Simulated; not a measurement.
# C4O4, PBE: a self-consistent calculation at fixed positions

Program: an electronic-structure code (development build), plane waves with its own PAW datasets. The cell is strained, with displaced atoms. It was generated, and needn't be a real material.

## Input

Lengths are in Å, energies in eV and positions fractional. Keys for the starting density, mixing and convergence are left out.

```yaml
crystal:
  lattice:
    - [5.47630678, -0.00658469, -0.00562876]
    - [-0.00658469, 5.53189421, -0.00909551]
    - [-0.00562876, -0.00909551, 5.50853698]
  atoms:
    - { symbol: C, position: [0.96186299, 0.96119392, 0.95621865] }
    - { symbol: C, position: [0.54723821, 0.04954139, 0.46072297] }
    - { symbol: C, position: [0.46328018, 0.54681049, 0.04367857] }
    - { symbol: C, position: [0.0382552, 0.46282528, 0.54801629] }
    - { symbol: O, position: [0.0674087, 0.05701843, 0.07657686] }
    - { symbol: O, position: [0.43145895, 0.93584856, 0.5643941] }
    - { symbol: O, position: [0.56094862, 0.44688422, 0.92817179] }
    - { symbol: O, position: [0.93110126, 0.56556766, 0.43433119] }
kpoints:
  mp_grid: { grid: [4, 3, 3], shift: [0.5, 0.0, 0.5] }
magnetization:
  spin_polarized: false
scf:
  occupations: { method: fermi_dirac, width: 0.0676 }
  lower_state_search: "off"
hamiltonian:
  pseudopotentials: { kind: paw }
  xc: pbe
basis:
  ecutwfc: 420
```

## Result

- Free energy: -3262.8792 eV per cell, -407.8599 eV per atom (its zero depends on the PAW datasets)
- Energy extrapolated to zero smearing: -3262.8792 eV per cell
- Valence electrons: 40
- k-points at the start of the run: 18
- Spin: not polarised

Electrons near each atom are the smooth valence density's integral over a sphere (radii in Å: C 1.06, O 0.95). The spheres may overlap, only waves up to 11 Å⁻¹ are summed, and the values aren't ionic charges.

| Atom | Electrons |
|---|---|
| C 1 | 5.39 |
| C 2 | 5.16 |
| C 3 | 5.56 |
| C 4 | 5.35 |
| O 5 | 6.22 |
| O 6 | 6.14 |
| O 7 | 6.28 |
| O 8 | 6.21 |

Long-wave Fourier components of the smooth valence density, as its integral over the cell times exp(-iG·r), in electrons:

| h k l | d, Å | Re | Im |
|---|---|---|---|
| 0 1 0 | 5.532 | -0.07 | 0.61 |
| 0 0 1 | 5.508 | -0.28 | 0.00 |
| 1 0 0 | 5.476 | -0.05 | 0.01 |
| 0 1 -1 | 3.910 | -0.04 | -3.01 |
| 0 1 1 | 3.897 | -0.10 | -4.10 |
| 1 -1 0 | 3.897 | 0.40 | -4.58 |
| 1 0 -1 | 3.888 | -0.07 | 4.25 |
| 1 1 0 | 3.887 | 0.41 | -4.59 |
| 1 0 1 | 3.880 | -0.21 | -4.80 |
| 1 -1 1 | 3.182 | 22.1 | -0.58 |
| 1 1 -1 | 3.182 | 22.1 | -0.90 |
| 1 -1 -1 | 3.180 | 22.4 | 1.42 |
| 1 1 1 | 3.170 | 21.8 | 0.38 |
| 0 2 0 | 2.766 | 18.7 | -0.64 |

This state isn't known to be the ground state.
